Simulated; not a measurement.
# Si2CPd2, PBE: a self-consistent calculation at fixed positions

Program: an electronic-structure code (development build), plane waves with its own PAW datasets. The cell is a known structure type with other elements put in, at an estimated volume. It was generated, and needn't be a real material.

## Input

Lengths are in Å, energies in eV and positions fractional. Keys for the starting density, mixing and convergence are left out.

```yaml
crystal:
  lattice:
    - [0.0, 3.78694925, 0.0]
    - [3.78694925, 0.0, 0.0]
    - [1.89347513, 1.89347513, -4.58256296]
  atoms:
    - { symbol: Si, position: [0.384, 0.384, 0.232] }
    - { symbol: Si, position: [0.616, 0.616, 0.768] }
    - { symbol: C, position: [0.0, 0.0, 0.0] }
    - { symbol: Pd, position: [0.75, 0.25, 0.5] }
    - { symbol: Pd, position: [0.25, 0.75, 0.5] }
kpoints:
  mp_grid: { grid: [5, 5, 4], shift: [0.5, 0.5, 0.5] }
magnetization:
  spin_polarized: false
scf:
  occupations: { method: fermi_dirac }
hamiltonian:
  pseudopotentials: { kind: paw }
  xc: pbe
basis:
  ecutwfc: 420
```

## Result

- Free energy: -15462.8113 eV per cell, -3092.5623 eV per atom (its zero depends on the PAW datasets)
- Energy extrapolated to zero smearing: -15462.7797 eV per cell
- Valence electrons: 48
- k-points at the start of the run: 30
- Spin: not polarised

Electrons near each atom are the smooth valence density's integral over a sphere (radii in Å: Si 1.40, C 1.06, Pd 1.40). The spheres may overlap, only waves up to 11 Å⁻¹ are summed, and the values aren't ionic charges.

| Atom | Electrons |
|---|---|
| Si 1 | 4.37 |
| Si 2 | 4.37 |
| C 3 | 3.09 |
| Pd 4 | 18.00 |
| Pd 5 | 18.00 |

Long-wave Fourier components of the smooth valence density, as its integral over the cell times exp(-iG·r), in electrons:

| h k l | d, Å | Re | Im |
|---|---|---|---|
| 0 0 1 | 4.583 | -25.7 | 0.00 |
| 0 1 0 | 3.500 | 0.26 | 0.00 |
| 0 1 1 | 3.500 | 0.26 | 0.00 |
| 1 0 0 | 3.500 | 0.26 | 0.00 |
| 1 0 1 | 3.500 | 0.26 | 0.00 |
| 1 1 1 | 2.678 | -17.7 | 0.00 |
| 1 -1 0 | 2.678 | -17.7 | 0.00 |
| 0 1 2 | 2.378 | 2.02 | 0.00 |
| 0 1 -1 | 2.378 | 2.03 | 0.00 |
| 1 0 2 | 2.378 | 2.02 | 0.00 |
| 1 0 -1 | 2.378 | 2.03 | 0.00 |
| 1 1 0 | 2.312 | 19.5 | 0.00 |
| 1 1 2 | 2.312 | 19.5 | 0.00 |
| 1 -1 1 | 2.312 | 19.5 | 0.00 |

This state isn't known to be the ground state.
